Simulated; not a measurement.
# Pt3Mg3Nd3, PBE: a self-consistent calculation at fixed positions

Program: an electronic-structure code (development build), plane waves with its own PAW datasets. The cell is strained, with displaced atoms. It was generated, and needn't be a real material.

## Input

Lengths are in Å, energies in eV and positions fractional. Keys for the starting density, mixing and convergence are left out.

```yaml
crystal:
  lattice:
    - [7.395288, -0.000665, 0.100675]
    - [-3.69822, 6.377186, -0.132224]
    - [0.055328, -0.051964, 4.251892]
  atoms:
    - { symbol: Pt, position: [0.342644, 0.672063, 0.489339] }
    - { symbol: Pt, position: [0.674103, 0.343939, 0.492547] }
    - { symbol: Mg, position: [0.241561, 0.006975, 0.499912] }
    - { symbol: Mg, position: [0.752714, 0.7573, 0.501271] }
    - { symbol: Mg, position: [0.007237, 0.23924, 0.491966] }
    - { symbol: Pt, position: [0.989897, 0.999088, 0.00258] }
    - { symbol: Nd, position: [0.584001, 0.000355, 0.984463], spin: 3.0 }
    - { symbol: Nd, position: [0.413158, 0.419437, 0.993689], spin: 3.0 }
    - { symbol: Nd, position: [0.003753, 0.58488, 0.980008], spin: 3.0 }
kpoints:
  mp_grid: { grid: [3, 3, 4], shift: [0.0, 0.0, 0.0] }
magnetization:
  spin_polarized: true
scf:
  occupations: { method: fermi_dirac }
hamiltonian:
  pseudopotentials: { kind: paw }
  xc: pbe
basis:
  ecutwfc: 420
```

## Result

- Free energy: -65341.2326 eV per cell, -7260.1370 eV per atom (its zero depends on the PAW datasets)
- Energy extrapolated to zero smearing: -65340.9511 eV per cell
- Valence electrons: 126
- k-points at the start of the run: 19
- Spin: collinear
- Total spin moment of the cell: about 10.9 μB

Electrons near each atom are the smooth valence density's integral over a sphere (radii in Å: Pt 1.40, Mg 1.40, Nd 1.40). The spheres may overlap, only waves up to 11 Å⁻¹ are summed, and the values aren't ionic charges. The spin moments are the program's own, from other spheres that don't overlap.

| Atom | Electrons | Spin moment, μB |
|---|---|---|
| Pt 1 | 17.01 | -0.04 |
| Pt 2 | 16.99 | -0.04 |
| Mg 3 | 9.07 | 0.01 |
| Mg 4 | 9.13 | 0.01 |
| Mg 5 | 9.12 | 0.01 |
| Pt 6 | 17.03 | -0.02 |
| Nd 7 | 11.60 | 3.33 |
| Nd 8 | 11.60 | 3.33 |
| Nd 9 | 11.58 | 3.35 |

Long-wave Fourier components of the smooth valence density, as its integral over the cell times exp(-iG·r), in electrons:

| h k l | d, Å | Re | Im |
|---|---|---|---|
| 1 0 0 | 6.397 | 1.24 | 1.04 |
| 1 -1 0 | 6.395 | 3.06 | 1.84 |
| 0 1 0 | 6.375 | 1.18 | 0.78 |
| 0 0 1 | 4.250 | -10.7 | 0.27 |
| 2 -1 0 | 3.697 | 21.8 | -1.17 |
| 1 1 0 | 3.685 | 20.8 | -1.12 |
| 1 -2 0 | 3.684 | 22.1 | 2.81 |
| 1 -1 1 | 3.599 | 10.3 | 0.22 |
| 0 1 -1 | 3.578 | 11.7 | -0.23 |
| 1 0 1 | 3.557 | 10.8 | 0.32 |
| 1 0 -1 | 3.523 | 11.6 | -0.07 |
| 0 1 1 | 3.496 | 10.4 | 0.02 |
| 1 -1 -1 | 3.483 | 8.64 | 1.65 |
| 2 0 0 | 3.198 | 6.83 | 1.24 |

This state isn't known to be the ground state. An open f shell has many self-consistent states, and a run often ends in a higher one.
